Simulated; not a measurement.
# Sb4S6, a composed functional: a self-consistent calculation at fixed positions

Program: an electronic-structure code (development build), plane waves with its own PAW datasets. The cell is a known structure type with other elements put in, at an estimated volume. It was generated, and needn't be a real material.

## Input

Lengths are in Å, energies in eV and positions fractional. Keys for the starting density, mixing and convergence are left out.

```yaml
crystal:
  lattice:
    - [4.215147, 4.316657, 0.0]
    - [4.215147, -4.316657, 0.0]
    - [2.226457, 0.0, -8.189071]
  atoms:
    - { symbol: Sb, position: [0.8777, 0.31344, 0.8396] }
    - { symbol: Sb, position: [0.68656, 0.1223, 0.6604] }
    - { symbol: Sb, position: [0.1223, 0.68656, 0.1604] }
    - { symbol: Sb, position: [0.31344, 0.8777, 0.3396] }
    - { symbol: S, position: [0.75921, 0.66429, 0.51484] }
    - { symbol: S, position: [0.33571, 0.24079, 0.98516] }
    - { symbol: S, position: [0.24079, 0.33571, 0.48516] }
    - { symbol: S, position: [0.66429, 0.75921, 0.01484] }
    - { symbol: S, position: [0.16063, 0.83937, 0.75] }
    - { symbol: S, position: [0.83937, 0.16063, 0.25] }
kpoints:
  mp_grid: { grid: [3, 3, 3], shift: [0.5, 0.5, 0.0] }
magnetization:
  spin_polarized: false
scf:
  occupations: { method: fermi_dirac, width: 0.0134 }
  lower_state_search: "off"
hamiltonian:
  pseudopotentials: { kind: paw }
  xc: { exchange: r2scan, correlation: pbe }
basis:
  ecutwfc: 500
```

## Result

- Free energy: -31418.4497 eV per cell, -3141.8450 eV per atom (its zero depends on the PAW datasets)
- Energy extrapolated to zero smearing: -31418.4456 eV per cell
- Valence electrons: 96
- k-points at the start of the run: 10
- Spin: not polarised

Electrons near each atom are the smooth valence density's integral over a sphere (radii in Å: Sb 1.40, S 1.32). The spheres may overlap, only waves up to 11 Å⁻¹ are summed, and the values aren't ionic charges.

| Atom | Electrons |
|---|---|
| Sb 1 | 12.77 |
| Sb 2 | 12.77 |
| Sb 3 | 12.77 |
| Sb 4 | 12.77 |
| S 5 | 4.93 |
| S 6 | 4.93 |
| S 7 | 4.93 |
| S 8 | 4.93 |
| S 9 | 4.90 |
| S 10 | 4.90 |

Long-wave Fourier components of the smooth valence density, as its integral over the cell times exp(-iG·r), in electrons:

| h k l | d, Å | Re | Im |
|---|---|---|---|
| 0 1 0 | 5.921 | 9.00 | 0.00 |
| 1 0 0 | 5.921 | 9.00 | 0.00 |
| 0 1 1 | 5.303 | 16.3 | 0.00 |
| 1 0 1 | 5.303 | -16.3 | 0.00 |
| 0 1 -1 | 4.414 | -32.2 | 0.00 |
| 1 0 -1 | 4.414 | 32.2 | 0.00 |
| 1 -1 0 | 4.317 | -30.7 | 0.00 |
| 0 0 2 | 4.095 | -11.2 | 0.00 |
| 1 1 0 | 4.067 | 9.61 | 0.00 |
| 1 -1 1 | 3.819 | -6.60 | 0.00 |
| 1 -1 -1 | 3.819 | 6.60 | 0.00 |
| 0 1 2 | 3.716 | -3.17 | 0.00 |
| 1 0 2 | 3.716 | -3.17 | 0.00 |
| 1 1 2 | 3.360 | 7.92 | 0.00 |

This state isn't known to be the ground state.
